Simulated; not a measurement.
# Mg2Dy4Si4, r2SCAN: a self-consistent calculation at fixed positions

Program: an electronic-structure code (development build), plane waves with its own PAW datasets. The cell is disordered. It was generated, and needn't be a real material.

## Input

Lengths are in Å, energies in eV and positions fractional. Keys for the starting density, mixing and convergence are left out.

```yaml
crystal:
  lattice:
    - [4.789986, 0.525593, 0.278637]
    - [-0.314682, 6.804756, 0.69903]
    - [-0.344684, -0.116651, 7.195757]
  atoms:
    - { symbol: Mg, position: [0.289105, 0.253674, 0.766544] }
    - { symbol: Mg, position: [0.776323, 0.391584, 0.626774] }
    - { symbol: Dy, position: [0.560392, 0.198096, 0.294813] }
    - { symbol: Dy, position: [0.089912, 0.591386, 0.301304] }
    - { symbol: Dy, position: [0.933598, 0.923733, 0.628711] }
    - { symbol: Dy, position: [0.570434, 0.804049, 0.02529] }
    - { symbol: Si, position: [0.963626, 0.493077, 0.933198] }
    - { symbol: Si, position: [0.820865, 0.167966, 0.930271] }
    - { symbol: Si, position: [0.455384, 0.70558, 0.579491] }
    - { symbol: Si, position: [0.080154, 0.009715, 0.186602] }
kpoints:
  mp_grid: { grid: [4, 3, 3], shift: [0.0, 0.0, 0.5] }
magnetization:
  spin_polarized: false
scf:
  occupations: { method: fermi_dirac }
  lower_state_search: standard
hamiltonian:
  pseudopotentials: { kind: paw }
  xc: r2scan
basis:
  ecutwfc: 500
```

## Result

- Free energy: -48863.5387 eV per cell, -4886.3539 eV per atom (its zero depends on the PAW datasets)
- Energy extrapolated to zero smearing: -48862.9168 eV per cell
- Valence electrons: 116
- k-points at the start of the run: 19
- Spin: not polarised

Electrons near each atom are the smooth valence density's integral over a sphere (radii in Å: Mg 1.40, Dy 1.40, Si 1.40). The spheres may overlap, only waves up to 11 Å⁻¹ are summed, and the values aren't ionic charges.

| Atom | Electrons |
|---|---|
| Mg 1 | 9.03 |
| Mg 2 | 9.26 |
| Dy 3 | 17.87 |
| Dy 4 | 17.90 |
| Dy 5 | 17.89 |
| Dy 6 | 17.86 |
| Si 7 | 3.36 |
| Si 8 | 3.63 |
| Si 9 | 3.18 |
| Si 10 | 3.38 |

Long-wave Fourier components of the smooth valence density, as its integral over the cell times exp(-iG·r), in electrons:

| h k l | d, Å | Re | Im |
|---|---|---|---|
| 0 0 1 | 7.177 | -6.57 | -7.26 |
| 0 1 0 | 6.805 | 5.96 | 2.97 |
| 0 1 1 | 5.170 | 5.81 | 19.5 |
| 1 0 0 | 4.815 | 1.58 | 11.9 |
| 0 1 -1 | 4.735 | 0.69 | 0.66 |
| 1 1 0 | 4.063 | -7.55 | 21.7 |
| 1 0 1 | 4.003 | -24.3 | 10.0 |
| 1 0 -1 | 3.994 | -13.9 | -11.9 |
| 1 -1 0 | 3.811 | -7.52 | -2.27 |
| 1 1 1 | 3.621 | 0.86 | -12.6 |
| 0 0 2 | 3.588 | -16.1 | -8.82 |
| 1 1 -1 | 3.456 | -36.1 | -26.7 |
| 1 -1 -1 | 3.433 | 5.93 | -12.9 |
| 0 2 0 | 3.403 | -13.1 | 4.43 |

This state isn't known to be the ground state.
